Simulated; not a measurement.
# Gd5Pd4Ge6, revPBE: a self-consistent calculation at fixed positions

Program: an electronic-structure code (development build), plane waves with its own PAW datasets. The cell is a known structure type with other elements put in, at an estimated volume. It was generated, and needn't be a real material.

## Input

Lengths are in Å, energies in eV and positions fractional. Keys for the starting density, mixing and convergence are left out.

```yaml
crystal:
  lattice:
    - [-2.15772523, 5.13281196, 7.13996821]
    - [4.31545147, 0.0, 0.0]
    - [2.15772523, 5.13281196, -7.13996821]
  atoms:
    - { symbol: Gd, position: [0.0, 0.0, 0.0] }
    - { symbol: Gd, position: [0.27248, 0.27248, 0.72752] }
    - { symbol: Gd, position: [0.72752, 0.72752, 0.27248] }
    - { symbol: Gd, position: [0.6719, 0.5, 0.6719] }
    - { symbol: Gd, position: [0.3281, 0.5, 0.3281] }
    - { symbol: Pd, position: [0.43572, 0.16844, 0.09884] }
    - { symbol: Pd, position: [0.90116, 0.16844, 0.56428] }
    - { symbol: Pd, position: [0.56428, 0.83156, 0.90116] }
    - { symbol: Pd, position: [0.09884, 0.83156, 0.43572] }
    - { symbol: Ge, position: [0.72997, 0.35364, 0.02269] }
    - { symbol: Ge, position: [0.97731, 0.35364, 0.27003] }
    - { symbol: Ge, position: [0.27003, 0.64636, 0.97731] }
    - { symbol: Ge, position: [0.02269, 0.64636, 0.72997] }
    - { symbol: Ge, position: [0.41114, 0.91114, 0.58886] }
    - { symbol: Ge, position: [0.58886, 0.08886, 0.41114] }
kpoints:
  mp_grid: { grid: [2, 4, 2], shift: [0.5, 0.0, 0.5] }
magnetization:
  spin_polarized: false
scf:
  occupations: { method: fermi_dirac, width: 0.1102 }
  lower_state_search: "off"
hamiltonian:
  pseudopotentials: { kind: paw }
  xc: revpbe
basis:
  ecutwfc: 420
```

## Result

- Free energy: -100385.6989 eV per cell, -6692.3799 eV per atom (its zero depends on the PAW datasets)
- Energy extrapolated to zero smearing: -100383.3108 eV per cell
- Valence electrons: 246
- k-points at the start of the run: 7
- Spin: not polarised

Electrons near each atom are the smooth valence density's integral over a sphere (radii in Å: Gd 1.40, Pd 1.40, Ge 1.40). The spheres may overlap, only waves up to 11 Å⁻¹ are summed, and the values aren't ionic charges.

| Atom | Electrons |
|---|---|
| Gd 1 | 15.74 |
| Gd 2 | 15.87 |
| Gd 3 | 15.87 |
| Gd 4 | 15.87 |
| Gd 5 | 15.87 |
| Pd 6 | 17.26 |
| Pd 7 | 17.26 |
| Pd 8 | 17.26 |
| Pd 9 | 17.26 |
| Ge 10 | 13.02 |
| Ge 11 | 13.02 |
| Ge 12 | 13.02 |
| Ge 13 | 13.02 |
| Ge 14 | 13.13 |
| Ge 15 | 13.13 |

Long-wave Fourier components of the smooth valence density, as its integral over the cell times exp(-iG·r), in electrons:

| h k l | d, Å | Re | Im |
|---|---|---|---|
| 0 0 1 | 8.335 | -6.93 | 0.00 |
| 1 0 0 | 8.335 | -6.93 | 0.00 |
| 1 0 -1 | 7.140 | -19.5 | 0.00 |
| 1 0 1 | 5.133 | -7.65 | 0.00 |
| 1 0 -2 | 4.318 | -9.86 | 0.00 |
| 2 0 -1 | 4.318 | -9.86 | 0.00 |
| 0 0 2 | 4.168 | 11.8 | 0.00 |
| 2 0 0 | 4.168 | 11.8 | 0.00 |
| 1 -1 -1 | 4.131 | 2.74 | 0.00 |
| 0 1 0 | 4.131 | 2.74 | 0.00 |
| 0 1 1 | 3.978 | -9.40 | 0.00 |
| 1 -1 0 | 3.978 | -9.40 | 0.00 |
| 2 0 -2 | 3.570 | -17.6 | 0.00 |
| 2 -1 -1 | 3.475 | 1.84 | 0.00 |

This state isn't known to be the ground state.
